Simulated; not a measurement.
# PdO, PBE with spin-orbit coupling: a self-consistent calculation at fixed positions

Program: an electronic-structure code (development build), plane waves with its own PAW datasets. The cell is a known structure type with other elements put in, at an estimated volume. It was generated, and needn't be a real material.

## Input

Lengths are in Å, energies in eV and positions fractional. Keys for the starting density, mixing and convergence are left out.

```yaml
crystal:
  lattice:
    - [2.79757, 0.0, 0.0]
    - [0.0, 2.79757, 0.0]
    - [0.0, 0.0, 2.79757]
  atoms:
    - { symbol: Pd, position: [0.0, 0.0, 0.0] }
    - { symbol: O, position: [0.5, 0.5, 0.5] }
kpoints:
  mp_grid: { grid: [6, 6, 6], shift: [0.5, 0.5, 0.5] }
magnetization:
  noncollinear: true
  spin_orbit: true
scf:
  occupations: { method: cold, width: 0.0274 }
hamiltonian:
  pseudopotentials: { kind: paw_fr }
  xc: pbe
basis:
  ecutwfc: 420
```

## Result

- Free energy: -7539.0711 eV per cell, -3769.5356 eV per atom (its zero depends on the PAW datasets)
- Energy extrapolated to zero smearing: -7539.0708 eV per cell
- Valence electrons: 24
- k-points at the start of the run: 10
- Spin: spinor wavefunctions, with every site's spin moment under 0.01 μB

Electrons near each atom are the smooth valence density's integral over a sphere (radii in Å: Pd 1.40, O 0.95). The spheres may overlap, only waves up to 11 Å⁻¹ are summed, and the values aren't ionic charges.

| Atom | Electrons |
|---|---|
| Pd 1 | 17.12 |
| O 2 | 5.44 |

Long-wave Fourier components of the smooth valence density, as the integral over the cell of the density times exp(-iG·r), in electrons:

| h k l | d, Å | Re | Im |
|---|---|---|---|
| 0 0 1 | 2.798 | 6.79 | 0.00 |
| 0 1 0 | 2.798 | 6.79 | 0.00 |
| 1 0 0 | 2.798 | 6.79 | 0.00 |
| 0 1 1 | 1.978 | 10.2 | 0.00 |
| 0 1 -1 | 1.978 | 10.2 | 0.00 |
| 1 0 1 | 1.978 | 10.2 | 0.00 |
| 1 0 -1 | 1.978 | 10.2 | 0.00 |
| 1 1 0 | 1.978 | 10.2 | 0.00 |
| 1 -1 0 | 1.978 | 10.2 | 0.00 |
| 1 1 1 | 1.615 | 3.01 | 0.00 |
| 1 1 -1 | 1.615 | 3.01 | 0.00 |
| 1 -1 1 | 1.615 | 3.01 | 0.00 |
| 1 -1 -1 | 1.615 | 3.01 | 0.00 |
| 0 0 2 | 1.399 | 5.04 | 0.00 |

This state isn't known to be the ground state.
